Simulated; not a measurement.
# O4Ge2, a composed functional: a self-consistent calculation at fixed positions

Program: an electronic-structure code (development build), plane waves with its own PAW datasets. The cell is strained, with displaced atoms. It was generated, and needn't be a real material.

## Input

Lengths are in Å, energies in eV and positions fractional. Keys for the starting density, mixing and convergence are left out.

```yaml
crystal:
  lattice:
    - [4.224732, -0.005662, 0.004292]
    - [-0.005662, 4.243043, 0.007188]
    - [0.002804, 0.004696, 2.762598]
  atoms:
    - { symbol: O, position: [0.327336, 0.313302, 0.019144] }
    - { symbol: O, position: [0.159373, 0.819178, 0.549987] }
    - { symbol: O, position: [0.671301, 0.680344, 0.924192] }
    - { symbol: O, position: [0.830833, 0.183255, 0.425788] }
    - { symbol: Ge, position: [0.000945, 0.999174, 0.969226] }
    - { symbol: Ge, position: [0.46463, 0.510293, 0.47441] }
kpoints:
  mp_grid: { grid: [3, 3, 4], shift: [0, 0, 0] }
magnetization:
  spin_polarized: false
scf:
  occupations: { method: cold, width: 0.0283 }
hamiltonian:
  pseudopotentials: { kind: paw }
  xc: { preset: r2scan0, exx: 0.39 }
basis:
  ecutwfc: 500
```

## Result

The hybrid ran on the mesh above. Its free energy and density were then corrected to a 4×4×6 mesh, by adding the change that an r2SCAN run showed between the two meshes.

- Free energy: -10871.9604 eV per cell, -1811.9934 eV per atom (its zero depends on the PAW datasets)
- Valence electrons: 52
- k-points at the start of the run: 19
- Spin: not polarised

Electrons near each atom are the smooth valence density's integral over a sphere (radii in Å: O 0.95, Ge 1.40). The spheres may overlap, only waves up to 11 Å⁻¹ are summed, and the values aren't ionic charges.

| Atom | Electrons |
|---|---|
| O 1 | 6.15 |
| O 2 | 6.23 |
| O 3 | 6.06 |
| O 4 | 6.08 |
| Ge 5 | 16.34 |
| Ge 6 | 15.86 |

Long-wave Fourier components of the smooth valence density, as the integral over the cell of the density times exp(-iG·r), in electrons:

| h k l | d, Å | Re | Im |
|---|---|---|---|
| 0 1 0 | 4.243 | 0.12 | 0.63 |
| 1 0 0 | 4.225 | 0.72 | -2.26 |
| 1 -1 0 | 2.998 | 22.4 | 2.27 |
| 1 1 0 | 2.990 | 22.2 | 1.52 |
| 0 0 1 | 2.763 | 0.10 | 1.16 |
| 0 1 1 | 2.319 | 5.71 | 1.01 |
| 1 0 1 | 2.314 | 9.22 | 3.48 |
| 0 1 -1 | 2.312 | 14.8 | -3.22 |
| 1 0 -1 | 2.310 | 8.66 | -0.59 |
| 0 2 0 | 2.122 | 6.50 | -1.00 |
| 2 0 0 | 2.112 | 7.81 | 2.98 |
| 1 1 1 | 2.033 | -8.16 | -1.94 |
| 1 -1 -1 | 2.033 | 7.39 | -3.67 |
| 1 -1 1 | 2.030 | 11.9 | -0.30 |

This state isn't known to be the ground state.
